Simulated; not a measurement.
# Hg4Br4Ag4S4, PBE: a self-consistent calculation at fixed positions

Program: an electronic-structure code (development build), plane waves with its own PAW datasets. The cell is a crystal's, with a point defect. It was generated, and needn't be a real material.

## Input

Lengths are in Å, energies in eV and positions fractional. Keys for the starting density, mixing and convergence are left out.

```yaml
crystal:
  lattice:
    - [9.489031, 0.078138, -0.044426]
    - [0.037749, 4.691935, 0.00025]
    - [-0.043404, 0.000507, 9.387948]
  atoms:
    - { symbol: Hg, position: [0.222884, 0.463021, 0.785259] }
    - { symbol: Hg, position: [0.742448, 0.480377, 0.232577] }
    - { symbol: Br, position: [0.236587, 0.995526, 0.981503] }
    - { symbol: Hg, position: [0.735576, 0.974503, 0.03134] }
    - { symbol: Br, position: [0.280143, 0.030767, 0.466217] }
    - { symbol: Br, position: [0.780032, 0.991995, 0.495262] }
    - { symbol: Ag, position: [0.092408, 0.92985, 0.184313] }
    - { symbol: Ag, position: [0.427388, 0.957236, 0.210607] }
    - { symbol: Ag, position: [0.595088, 0.943662, 0.766584] }
    - { symbol: Ag, position: [0.941386, 0.993693, 0.807148] }
    - { symbol: S, position: [0.011971, 0.505916, 0.741393] }
    - { symbol: S, position: [0.480352, 0.485839, 0.752022] }
    - { symbol: S, position: [0.51837, 0.483146, 0.233776] }
    - { symbol: S, position: [0.965818, 0.492822, 0.219382] }
    - { symbol: Br, position: [0.976338, 0.568106, 0.489372] }
    - { symbol: Hg, position: [0.495996, 0.548144, 0.472938] }
kpoints:
  mp_grid: { grid: [2, 4, 2], shift: [0.5, 0.0, 0.5] }
magnetization:
  spin_polarized: false
scf:
  occupations: { method: fermi_dirac }
  lower_state_search: "off"
hamiltonian:
  pseudopotentials: { kind: paw }
  xc: pbe
basis:
  ecutwfc: 420
```

## Result

- Free energy: -100355.1076 eV per cell, -6272.1942 eV per atom (its zero depends on the PAW datasets)
- Energy extrapolated to zero smearing: -100355.0939 eV per cell
- Valence electrons: 208
- k-points at the start of the run: 8
- Spin: not polarised

Electrons near each atom are the smooth valence density's integral over a sphere (radii in Å: Hg 1.40, Br 1.40, Ag 1.40, S 1.32). The spheres may overlap, only waves up to 11 Å⁻¹ are summed, and the values aren't ionic charges.

| Atom | Electrons |
|---|---|
| Hg 1 | 18.90 |
| Hg 2 | 19.09 |
| Br 3 | 6.19 |
| Hg 4 | 18.54 |
| Br 5 | 6.03 |
| Br 6 | 6.05 |
| Ag 7 | 18.07 |
| Ag 8 | 18.03 |
| Ag 9 | 17.94 |
| Ag 10 | 17.96 |
| S 11 | 5.77 |
| S 12 | 5.28 |
| S 13 | 5.79 |
| S 14 | 5.57 |
| Br 15 | 6.07 |
| Hg 16 | 18.57 |

Long-wave Fourier components of the smooth valence density, as the integral over the cell of the density times exp(-iG·r), in electrons:

| h k l | d, Å | Re | Im |
|---|---|---|---|
| 1 0 0 | 9.488 | -10.7 | 12.7 |
| 0 0 1 | 9.388 | 14.6 | -7.51 |
| 1 0 -1 | 6.705 | 8.49 | -2.72 |
| 1 0 1 | 6.642 | 26.7 | 16.8 |
| 2 0 0 | 4.744 | 9.55 | -9.75 |
| 0 0 2 | 4.694 | -49.6 | -1.54 |
| 0 1 0 | 4.691 | 22.4 | 19.3 |
| 2 0 -1 | 4.250 | -32.6 | -13.9 |
| 1 1 0 | 4.233 | 5.75 | 4.58 |
| 1 0 -2 | 4.223 | -11.4 | 8.19 |
| 2 0 1 | 4.218 | -17.6 | -6.77 |
| 0 1 1 | 4.197 | 45.4 | 1.53 |
| 0 1 -1 | 4.196 | 32.6 | -1.05 |
| 1 0 2 | 4.192 | -3.26 | 7.60 |

This state isn't known to be the ground state.
